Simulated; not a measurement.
# Pt2ZnHg, a composed functional: a self-consistent calculation at fixed positions

Program: an electronic-structure code (development build), plane waves with its own PAW datasets. The cell is a known structure type with other elements put in, then strained and with its atoms displaced. It was generated, and needn't be a real material.

## Input

Lengths are in Å, energies in eV and positions fractional. Keys for the starting density, mixing and convergence are left out.

```yaml
crystal:
  lattice:
    - [2.853771, 0.059306, 0.013195]
    - [0.059306, 2.951314, -0.052771]
    - [0.032941, -0.131747, 7.132545]
  atoms:
    - { symbol: Pt, position: [0.506943, 0.506055, 0.228432] }
    - { symbol: Pt, position: [0.475462, 0.499537, 0.767195] }
    - { symbol: Zn, position: [0.987061, 0.995106, 0.002893] }
    - { symbol: Hg, position: [0.974441, 0.961773, 0.498238] }
kpoints:
  mp_grid: { grid: [6, 6, 3], shift: [0.0, 0.5, 0.0] }
magnetization:
  spin_polarized: false
scf:
  occupations: { method: fermi_dirac }
  lower_state_search: "off"
hamiltonian:
  pseudopotentials: { kind: paw }
  xc: { exchange: r2scan, correlation: pbesol }
basis:
  ecutwfc: 500
```

## Result

- Free energy: -42274.6950 eV per cell, -10568.6737 eV per atom (its zero depends on the PAW datasets)
- Energy extrapolated to zero smearing: -42274.6839 eV per cell
- Valence electrons: 68
- k-points at the start of the run: 54
- Spin: not polarised

Electrons near each atom are the smooth valence density's integral over a sphere (radii in Å: Pt 1.40, Zn 1.40, Hg 1.40). The spheres may overlap, only waves up to 11 Å⁻¹ are summed, and the values aren't ionic charges.

| Atom | Electrons |
|---|---|
| Pt 1 | 17.22 |
| Pt 2 | 17.16 |
| Zn 3 | 11.63 |
| Hg 4 | 18.88 |

Long-wave Fourier components of the smooth valence density, as its integral over the cell times exp(-iG·r), in electrons:

| h k l | d, Å | Re | Im |
|---|---|---|---|
| 0 0 1 | 7.129 | -3.10 | -0.35 |
| 0 0 2 | 3.564 | -0.97 | -0.69 |
| 0 1 0 | 2.948 | -1.14 | 3.58 |
| 1 0 0 | 2.852 | -0.65 | 1.44 |
| 0 1 -1 | 2.760 | -6.12 | -2.15 |
| 0 1 1 | 2.690 | -5.03 | -2.71 |
| 1 0 1 | 2.657 | -3.61 | -1.44 |
| 1 0 -1 | 2.639 | -7.39 | -1.05 |
| 0 0 3 | 2.376 | -8.61 | -0.98 |
| 0 1 -2 | 2.314 | 32.0 | 1.85 |
| 1 0 2 | 2.238 | 31.2 | 3.24 |
| 0 1 2 | 2.232 | 30.7 | 2.48 |
| 1 0 -2 | 2.216 | 30.1 | 2.46 |
| 1 1 0 | 2.093 | 28.1 | 4.51 |

This state isn't known to be the ground state.
